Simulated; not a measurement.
# Fe4O8Ag4, PBE +U: a self-consistent calculation at fixed positions

Program: an electronic-structure code (development build), plane waves with its own PAW datasets. The cell matches entry 2105341 of the Crystallography Open Database, at 1.022 times its volume per atom.

## Input

Lengths are in Å, energies in eV and positions fractional. Keys for the starting density, mixing and convergence are left out.

```yaml
crystal:
  lattice:
    - [3.06090449, 0.0, 12.48434062]
    - [-1.53045224, 2.65081983, 0.0]
    - [3.06090449, 0.0, -12.48434062]
  atoms:
    - { symbol: Fe, position: [0.0, 0.0, 0.0], spin: 4.0 }
    - { symbol: Fe, position: [0.5, 0.0, 0.5], spin: -4.0 }
    - { symbol: Fe, position: [0.25, 0.0, 0.75], spin: 4.0 }
    - { symbol: Fe, position: [0.75, 0.0, 0.25], spin: -4.0 }
    - { symbol: O, position: [0.2083, 0.6667, 0.125], spin: 0.0 }
    - { symbol: O, position: [0.7083, 0.6667, 0.625], spin: 0.0 }
    - { symbol: O, position: [0.12495, 0.3333, 0.54165], spin: 0.0 }
    - { symbol: O, position: [0.62495, 0.3333, 0.04165], spin: 0.0 }
    - { symbol: O, position: [0.375, 0.6667, 0.9583], spin: 0.0 }
    - { symbol: O, position: [0.875, 0.6667, 0.4583], spin: 0.0 }
    - { symbol: O, position: [0.2917, 0.3334, 0.375], spin: 0.0 }
    - { symbol: O, position: [0.7917, 0.3334, 0.875], spin: 0.0 }
    - { symbol: Ag, position: [0.29165, 0.6667, 0.04165], spin: 0.0 }
    - { symbol: Ag, position: [0.79165, 0.6667, 0.54165], spin: 0.0 }
    - { symbol: Ag, position: [0.2083, 0.3333, 0.4583], spin: 0.0 }
    - { symbol: Ag, position: [0.7083, 0.3333, 0.9583], spin: 0.0 }
kpoints:
  mp_grid: { grid: [4, 7, 4], shift: [0.0, 0.5, 0.0] }
magnetization:
  spin_polarized: true
scf:
  occupations: { method: gaussian, width: 0.0181 }
hamiltonian:
  pseudopotentials: { kind: paw }
  xc: pbe
  hubbard:
    projectors: all-electron-ortho-atomic
    sites: [{ species: Fe, l: d, u_eff: 4.71 }]
basis:
  ecutwfc: 420
```

## Result

- Free energy: -52809.6144 eV per cell, -3300.6009 eV per atom (its zero depends on the PAW datasets)
- Energy extrapolated to zero smearing: -52809.6144 eV per cell
- Valence electrons: 188
- k-points at the start of the run: 58
- Spin: collinear
- Total spin moment of the cell: about 0.0 μB

Electrons near each atom are the smooth valence density's integral over a sphere (radii in Å: Fe 1.40, O 0.95, Ag 1.40). The spheres may overlap, only waves up to 11 Å⁻¹ are summed, and the values aren't ionic charges. The spin moments are the program's own, from other spheres that don't overlap.

| Atom | Electrons | Spin moment, μB |
|---|---|---|
| Fe 1 | 15.60 | 3.95 |
| Fe 2 | 15.60 | -3.95 |
| Fe 3 | 15.60 | 3.95 |
| Fe 4 | 15.60 | -3.95 |
| O 5 | 5.71 | 0.09 |
| O 6 | 5.71 | -0.09 |
| O 7 | 5.71 | 0.09 |
| O 8 | 5.71 | -0.09 |
| O 9 | 5.71 | 0.09 |
| O 10 | 5.71 | -0.09 |
| O 11 | 5.71 | -0.09 |
| O 12 | 5.71 | 0.09 |
| Ag 13 | 18.11 | 0.00 |
| Ag 14 | 18.11 | 0.00 |
| Ag 15 | 18.11 | 0.00 |
| Ag 16 | 18.11 | 0.00 |

Long-wave Fourier components of the smooth valence density, as its integral over the cell times exp(-iG·r), in electrons:

| h k l | d, Å | Re | Im |
|---|---|---|---|
| 2 0 -2 | 6.242 | 11.9 | 0.00 |
| 4 0 -4 | 3.121 | 79.3 | 0.00 |
| 1 0 1 | 2.651 | 2.18 | -0.01 |
| 1 -1 1 | 2.651 | 2.17 | -0.01 |
| 0 1 0 | 2.651 | 2.19 | 0.00 |
| 0 0 2 | 2.593 | 52.6 | 0.02 |
| 2 0 0 | 2.593 | -52.6 | -0.01 |
| 0 1 -2 | 2.593 | -52.6 | 0.02 |
| 2 -1 0 | 2.593 | 52.6 | 0.02 |
| 1 1 -1 | 2.593 | 52.6 | 0.00 |
| 1 -1 -1 | 2.593 | -52.6 | 0.00 |
| 1 0 -3 | 2.440 | 52.7 | 0.00 |
| 3 0 -1 | 2.440 | 52.7 | 0.01 |
| 3 -1 -1 | 2.440 | 52.7 | 0.00 |

This state isn't known to be the ground state.
